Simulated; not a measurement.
# Ni8Ti6, a composed functional: a self-consistent calculation at fixed positions

Program: an electronic-structure code (development build), plane waves with its own PAW datasets. The cell is strained, with displaced atoms. It was generated, and needn't be a real material.

## Input

Lengths are in Å, energies in eV and positions fractional. Keys for the starting density, mixing and convergence are left out.

```yaml
crystal:
  lattice:
    - [5.411825, 3.098071, 1.751445]
    - [-5.484368, 3.241538, 1.71728]
    - [0.087975, -6.25078, 1.564052]
  atoms:
    - { symbol: Ni, position: [0.015485, 0.011377, 0.990508] }
    - { symbol: Ti, position: [0.682603, 0.433252, 0.868959] }
    - { symbol: Ti, position: [0.896625, 0.723982, 0.443219] }
    - { symbol: Ti, position: [0.457341, 0.870983, 0.738874] }
    - { symbol: Ti, position: [0.309517, 0.584671, 0.150499] }
    - { symbol: Ti, position: [0.157312, 0.31016, 0.573854] }
    - { symbol: Ti, position: [0.556481, 0.122973, 0.27103] }
    - { symbol: Ni, position: [0.49716, 0.485015, 0.500435] }
    - { symbol: Ni, position: [0.367897, 0.220411, 0.933243] }
    - { symbol: Ni, position: [0.967137, 0.378024, 0.228373] }
    - { symbol: Ni, position: [0.197944, 0.920711, 0.333647] }
    - { symbol: Ni, position: [0.642856, 0.784865, 0.09044] }
    - { symbol: Ni, position: [0.05314, 0.628058, 0.778734] }
    - { symbol: Ni, position: [0.794537, 0.083241, 0.675764] }
kpoints:
  mp_grid: { grid: [4, 4, 4], shift: [0.0, 0.0, 0.0] }
magnetization:
  spin_polarized: false
scf:
  occupations: { method: fermi_dirac }
  lower_state_search: "off"
hamiltonian:
  pseudopotentials: { kind: paw }
  xc:
    exchange: { pbe: { weight: 1.0, kappa: 1.051, mu: 0.161 } }
    correlation: pbe
basis:
  ecutwfc: 420
```

## Result

- Free energy: -61440.9286 eV per cell, -4388.6378 eV per atom (its zero depends on the PAW datasets)
- Energy extrapolated to zero smearing: -61440.6636 eV per cell
- Valence electrons: 216
- k-points at the start of the run: 36
- Spin: not polarised

Electrons near each atom are the smooth valence density's integral over a sphere (radii in Å: Ni 1.38, Ti 1.40). The spheres may overlap, only waves up to 11 Å⁻¹ are summed, and the values aren't ionic charges.

| Atom | Electrons |
|---|---|
| Ni 1 | 17.90 |
| Ti 2 | 11.42 |
| Ti 3 | 11.28 |
| Ti 4 | 11.29 |
| Ti 5 | 11.34 |
| Ti 6 | 11.31 |
| Ti 7 | 11.26 |
| Ni 8 | 17.96 |
| Ni 9 | 18.12 |
| Ni 10 | 18.06 |
| Ni 11 | 17.99 |
| Ni 12 | 18.15 |
| Ni 13 | 18.00 |
| Ni 14 | 17.97 |

Long-wave Fourier components of the smooth valence density, as its integral over the cell times exp(-iG·r), in electrons:

| h k l | d, Å | Re | Im |
|---|---|---|---|
| 0 1 -1 | 5.501 | 6.22 | -0.81 |
| 1 -1 0 | 5.447 | 8.70 | -0.65 |
| 1 0 -1 | 5.377 | 7.99 | 0.91 |
| 0 1 0 | 4.472 | 3.10 | -0.90 |
| 1 0 0 | 4.471 | 6.69 | -4.40 |
| 0 0 1 | 4.372 | 10.4 | -0.46 |
| 1 1 -1 | 3.500 | 10.3 | -8.83 |
| 1 -1 1 | 3.440 | 7.05 | 0.71 |
| 1 -1 -1 | 3.379 | 7.99 | 0.17 |
| 1 -2 1 | 3.180 | 1.56 | -0.02 |
| 1 1 -2 | 3.138 | 12.3 | -5.27 |
| 2 -1 -1 | 3.107 | 4.80 | 3.07 |
| 0 2 -1 | 2.965 | -37.9 | -8.21 |
| 2 0 -1 | 2.925 | 10.8 | -1.55 |

This state isn't known to be the ground state.
